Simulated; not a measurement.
# ErO4Bi2Cl, PBE: a self-consistent calculation at fixed positions

Program: an electronic-structure code (development build), plane waves with its own PAW datasets. The cell is strained, with displaced atoms. It was generated, and needn't be a real material.

## Input

Lengths are in Å, energies in eV and positions fractional. Keys for the starting density, mixing and convergence are left out.

```yaml
crystal:
  lattice:
    - [3.796903, -0.017341, -0.050007]
    - [-0.017341, 3.887389, 0.003724]
    - [-0.115563, 0.008605, 8.944375]
  atoms:
    - { symbol: Er, position: [0.996157, 0.978461, 0.005108] }
    - { symbol: O, position: [0.480995, 0.037187, 0.842052] }
    - { symbol: O, position: [0.975694, 0.512541, 0.862666] }
    - { symbol: O, position: [0.460124, 0.996462, 0.146819] }
    - { symbol: O, position: [0.009605, 0.510955, 0.15362] }
    - { symbol: Bi, position: [0.496901, 0.50592, 0.732102] }
    - { symbol: Bi, position: [0.526434, 0.501469, 0.270015] }
    - { symbol: Cl, position: [0.012889, 0.051555, 0.492314] }
kpoints:
  mp_grid: { grid: [5, 5, 2], shift: [0.0, 0.5, 0.0] }
magnetization:
  spin_polarized: false
scf:
  occupations: { method: fermi_dirac }
  lower_state_search: "off"
hamiltonian:
  pseudopotentials: { kind: paw }
  xc: pbe
basis:
  ecutwfc: 420
```

## Result

- Free energy: -40232.6214 eV per cell, -5029.0777 eV per atom (its zero depends on the PAW datasets)
- Energy extrapolated to zero smearing: -40232.3275 eV per cell
- Valence electrons: 83
- k-points at the start of the run: 26
- Spin: not polarised

Electrons near each atom are the smooth valence density's integral over a sphere (radii in Å: Er 1.40, O 0.95, Bi 1.40, Cl 1.28). The spheres may overlap, only waves up to 11 Å⁻¹ are summed, and the values aren't ionic charges.

| Atom | Electrons |
|---|---|
| Er 1 | 20.15 |
| O 2 | 5.73 |
| O 3 | 5.72 |
| O 4 | 5.73 |
| O 5 | 5.74 |
| Bi 6 | 12.84 |
| Bi 7 | 12.80 |
| Cl 8 | 6.18 |

Long-wave Fourier components of the smooth valence density, as its integral over the cell times exp(-iG·r), in electrons:

| h k l | d, Å | Re | Im |
|---|---|---|---|
| 0 0 1 | 8.942 | 24.7 | -1.08 |
| 0 0 2 | 4.471 | -4.29 | -0.32 |
| 0 1 0 | 3.887 | 1.42 | 0.89 |
| 1 0 0 | 3.796 | 2.20 | 0.01 |
| 0 1 1 | 3.567 | 14.4 | 3.06 |
| 0 1 -1 | 3.563 | 12.9 | 3.66 |
| 1 0 -1 | 3.527 | 14.0 | 1.35 |
| 1 0 1 | 3.462 | 14.6 | -1.65 |
| 0 0 3 | 2.981 | -0.40 | -1.65 |
| 0 1 2 | 2.936 | 32.9 | -0.66 |
| 1 0 -2 | 2.932 | 35.0 | -0.01 |
| 0 1 -2 | 2.931 | 30.2 | 2.02 |
| 1 0 2 | 2.857 | 30.5 | -0.89 |
| 1 -1 0 | 2.728 | 14.0 | -4.91 |

This state isn't known to be the ground state.
